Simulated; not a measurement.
# PdZr2S4, r2SCAN: a self-consistent calculation at fixed positions

Program: an electronic-structure code (development build), plane waves with its own PAW datasets. The cell is a slab in vacuum. It was generated, and needn't be a real material.

## Input

Lengths are in Å, energies in eV and positions fractional. Keys for the starting density, mixing and convergence are left out.

```yaml
crystal:
  lattice:
    - [6.697489, 0.0, 0.0]
    - [-2.670649, -5.496827, 0.0]
    - [0.0, 0.0, 11.272899]
  atoms:
    - { symbol: Pd, position: [0.002831, 0.495135, 0.021551] }
    - { symbol: Zr, position: [0.641106, 0.837986, 0.250109] }
    - { symbol: Zr, position: [0.531752, 0.244645, 0.093241] }
    - { symbol: S, position: [0.346987, 0.507821, 0.132405] }
    - { symbol: S, position: [0.869534, 0.569845, 0.205028] }
    - { symbol: S, position: [0.401273, 0.0345, 0.285359] }
    - { symbol: S, position: [0.778332, 0.04749, 0.040519] }
kpoints:
  mp_grid: { grid: [3, 4, 1], shift: [0.5, 0.5, 0.0] }
magnetization:
  spin_polarized: true
scf:
  occupations: { method: fermi_dirac }
hamiltonian:
  pseudopotentials: { kind: paw }
  xc: r2scan
basis:
  ecutwfc: 500
```

## Result

- Free energy: -19003.2338 eV per cell, -2714.7477 eV per atom (its zero depends on the PAW datasets)
- Energy extrapolated to zero smearing: -19003.2080 eV per cell
- Valence electrons: 66
- k-points at the start of the run: 6
- Spin: collinear, with every site's spin moment under 0.01 μB

Electrons near each atom are the smooth valence density's integral over a sphere (radii in Å: Pd 1.40, Zr 1.40, S 1.32). The spheres may overlap, only waves up to 11 Å⁻¹ are summed, and the values aren't ionic charges.

| Atom | Electrons |
|---|---|
| Pd 1 | 17.22 |
| Zr 2 | 9.88 |
| Zr 3 | 9.98 |
| S 4 | 5.41 |
| S 5 | 5.33 |
| S 6 | 5.39 |
| S 7 | 5.34 |

Long-wave Fourier components of the smooth valence density, as its integral over the cell times exp(-iG·r), in electrons:

| h k l | d, Å | Re | Im |
|---|---|---|---|
| 0 0 1 | 11.273 | 36.3 | -36.5 |
| 1 0 0 | 6.024 | -1.98 | 10.7 |
| 0 0 2 | 5.636 | 4.60 | -20.8 |
| 0 1 0 | 5.497 | -10.5 | -2.02 |
| 1 -1 0 | 5.403 | -17.6 | 1.09 |
| 1 0 1 | 5.313 | 15.5 | 16.1 |
| 1 0 -1 | 5.313 | 1.90 | -6.05 |
| 0 1 1 | 4.941 | -12.6 | -8.54 |
| 0 1 -1 | 4.941 | -18.9 | -7.17 |
| 1 -1 1 | 4.872 | -15.1 | 3.57 |
| 1 -1 -1 | 4.872 | -15.1 | -2.65 |
| 1 0 2 | 4.116 | 20.0 | 0.31 |
| 1 0 -2 | 4.116 | 14.5 | -4.69 |
| 0 1 2 | 3.935 | -20.3 | -2.39 |

This state isn't known to be the ground state.
